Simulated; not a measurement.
# Bi6Cd2Ge2, PBE: a self-consistent calculation at fixed positions

Program: an electronic-structure code (development build), plane waves with its own PAW datasets. The cell is a known structure type with other elements put in, at an estimated volume. It was generated, and needn't be a real material.

## Input

Lengths are in Å, energies in eV and positions fractional. Keys for the starting density, mixing and convergence are left out.

```yaml
crystal:
  lattice:
    - [3.368675, 5.834716, 0.0]
    - [-3.368675, 5.834716, 0.0]
    - [0.0, -3.889806, 6.576845]
  atoms:
    - { symbol: Bi, position: [0.5621, 0.9638, 0.7149] }
    - { symbol: Bi, position: [0.189, 0.5621, 0.7149] }
    - { symbol: Bi, position: [0.9638, 0.189, 0.7149] }
    - { symbol: Bi, position: [0.4379, 0.0362, 0.2851] }
    - { symbol: Bi, position: [0.811, 0.4379, 0.2851] }
    - { symbol: Bi, position: [0.0362, 0.811, 0.2851] }
    - { symbol: Cd, position: [0.36694, 0.36694, 0.10082] }
    - { symbol: Cd, position: [0.63306, 0.63306, 0.89918] }
    - { symbol: Ge, position: [0.15927, 0.15927, 0.47781] }
    - { symbol: Ge, position: [0.84073, 0.84073, 0.52219] }
kpoints:
  mp_grid: { grid: [3, 3, 3], shift: [0.0, 0.0, 0.0] }
magnetization:
  spin_polarized: false
scf:
  occupations: { method: gaussian, width: 0.0263 }
  lower_state_search: "off"
hamiltonian:
  pseudopotentials: { kind: paw }
  xc: pbe
basis:
  ecutwfc: 420
```

## Result

- Free energy: -99468.3537 eV per cell, -9946.8354 eV per atom (its zero depends on the PAW datasets)
- Energy extrapolated to zero smearing: -99468.3520 eV per cell
- Valence electrons: 158
- k-points at the start of the run: 6
- Spin: not polarised

Electrons near each atom are the smooth valence density's integral over a sphere (radii in Å: Bi 1.40, Cd 1.40, Ge 1.40). The spheres may overlap, only waves up to 11 Å⁻¹ are summed, and the values aren't ionic charges.

| Atom | Electrons |
|---|---|
| Bi 1 | 13.06 |
| Bi 2 | 13.06 |
| Bi 3 | 13.06 |
| Bi 4 | 13.06 |
| Bi 5 | 13.06 |
| Bi 6 | 13.06 |
| Cd 7 | 18.78 |
| Cd 8 | 18.78 |
| Ge 9 | 13.78 |
| Ge 10 | 13.78 |

Long-wave Fourier components of the smooth valence density, as its integral over the cell times exp(-iG·r), in electrons:

| h k l | d, Å | Re | Im |
|---|---|---|---|
| 0 0 1 | 6.577 | -12.7 | 0.00 |
| 1 1 -1 | 5.595 | -0.03 | 0.00 |
| 0 1 0 | 5.595 | -0.03 | 0.00 |
| 1 0 0 | 5.595 | -0.03 | 0.00 |
| 1 1 0 | 5.022 | -22.9 | 0.00 |
| 0 1 -1 | 5.022 | -22.9 | 0.00 |
| 1 0 -1 | 5.022 | -22.9 | 0.00 |
| 0 1 1 | 3.767 | -39.8 | 0.00 |
| 1 0 1 | 3.767 | -39.8 | 0.00 |
| 1 1 -2 | 3.767 | -39.8 | 0.00 |
| 1 2 -1 | 3.369 | 25.5 | 0.00 |
| 2 1 -1 | 3.369 | 25.5 | 0.00 |
| 1 -1 0 | 3.369 | 25.5 | 0.00 |
| 0 0 2 | 3.288 | -18.8 | 0.00 |

This state isn't known to be the ground state.
